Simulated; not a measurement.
# Mn2Si2Cl, a composed functional: a self-consistent calculation at fixed positions

Program: an electronic-structure code (development build), plane waves with its own PAW datasets. The cell is a known structure type with other elements put in, then strained and with its atoms displaced. It was generated, and needn't be a real material.

## Input

Lengths are in Å, energies in eV and positions fractional. Keys for the starting density, mixing and convergence are left out.

```yaml
crystal:
  lattice:
    - [0.079459, 3.816765, -0.100824]
    - [3.916452, 0.079459, 0.090294]
    - [1.887401, 2.07156, -4.797368]
  atoms:
    - { symbol: Mn, position: [0.732576, 0.24288, 0.497687], spin: 4.5 }
    - { symbol: Mn, position: [0.271885, 0.741008, 0.50454], spin: -4.5 }
    - { symbol: Si, position: [0.349363, 0.381222, 0.228585] }
    - { symbol: Si, position: [0.615425, 0.630636, 0.751054] }
    - { symbol: Cl, position: [0.994885, 0.014379, 0.019322] }
kpoints:
  mp_grid: { grid: [5, 5, 4], shift: [0, 0, 0] }
magnetization:
  spin_polarized: true
scf:
  occupations: { method: fermi_dirac }
hamiltonian:
  pseudopotentials: { kind: paw }
  xc:
    exchange: hjs_pbesol
    correlation: pbesol
    exx: { coeff: 0.233, omega: 0.178 }
basis:
  ecutwfc: 420
```

## Result

- Free energy: -10067.4747 eV per cell, -2013.4949 eV per atom (its zero depends on the PAW datasets)
- Energy extrapolated to zero smearing: -10067.4545 eV per cell
- Valence electrons: 45
- k-points at the start of the run: 51
- Spin: collinear
- Total spin moment of the cell: about -5.2 μB

Electrons near each atom are the smooth valence density's integral over a sphere (radii in Å: Mn 1.40, Si 1.40, Cl 1.28). The spheres may overlap, only waves up to 11 Å⁻¹ are summed, and the values aren't ionic charges. The spin moments are the program's own, from other spheres that don't overlap.

| Atom | Electrons | Spin moment, μB |
|---|---|---|
| Mn 1 | 14.93 | -2.83 |
| Mn 2 | 14.91 | -2.87 |
| Si 3 | 3.85 | 0.22 |
| Si 4 | 4.00 | 0.21 |
| Cl 5 | 6.20 | 0.02 |

Long-wave Fourier components of the smooth valence density, as its integral over the cell times exp(-iG·r), in electrons:

| h k l | d, Å | Re | Im |
|---|---|---|---|
| 0 0 1 | 4.783 | -20.1 | -0.41 |
| 0 1 0 | 3.682 | 1.74 | -0.29 |
| 1 0 1 | 3.607 | 5.03 | -0.92 |
| 0 1 1 | 3.561 | 1.36 | -0.95 |
| 1 0 0 | 3.476 | -0.66 | -0.05 |
| 1 1 1 | 2.790 | -14.7 | -0.86 |
| 1 -1 0 | 2.672 | -14.5 | 1.86 |
| 0 1 -1 | 2.531 | 3.99 | 0.01 |
| 1 0 2 | 2.513 | 0.15 | -0.25 |
| 0 1 2 | 2.416 | 3.64 | -0.73 |
| 1 1 2 | 2.415 | 20.0 | -0.29 |
| 1 -1 1 | 2.406 | 20.0 | -1.23 |
| 1 1 0 | 2.404 | 19.9 | 0.44 |
| 0 0 2 | 2.392 | 19.4 | -0.93 |

This state isn't known to be the ground state.
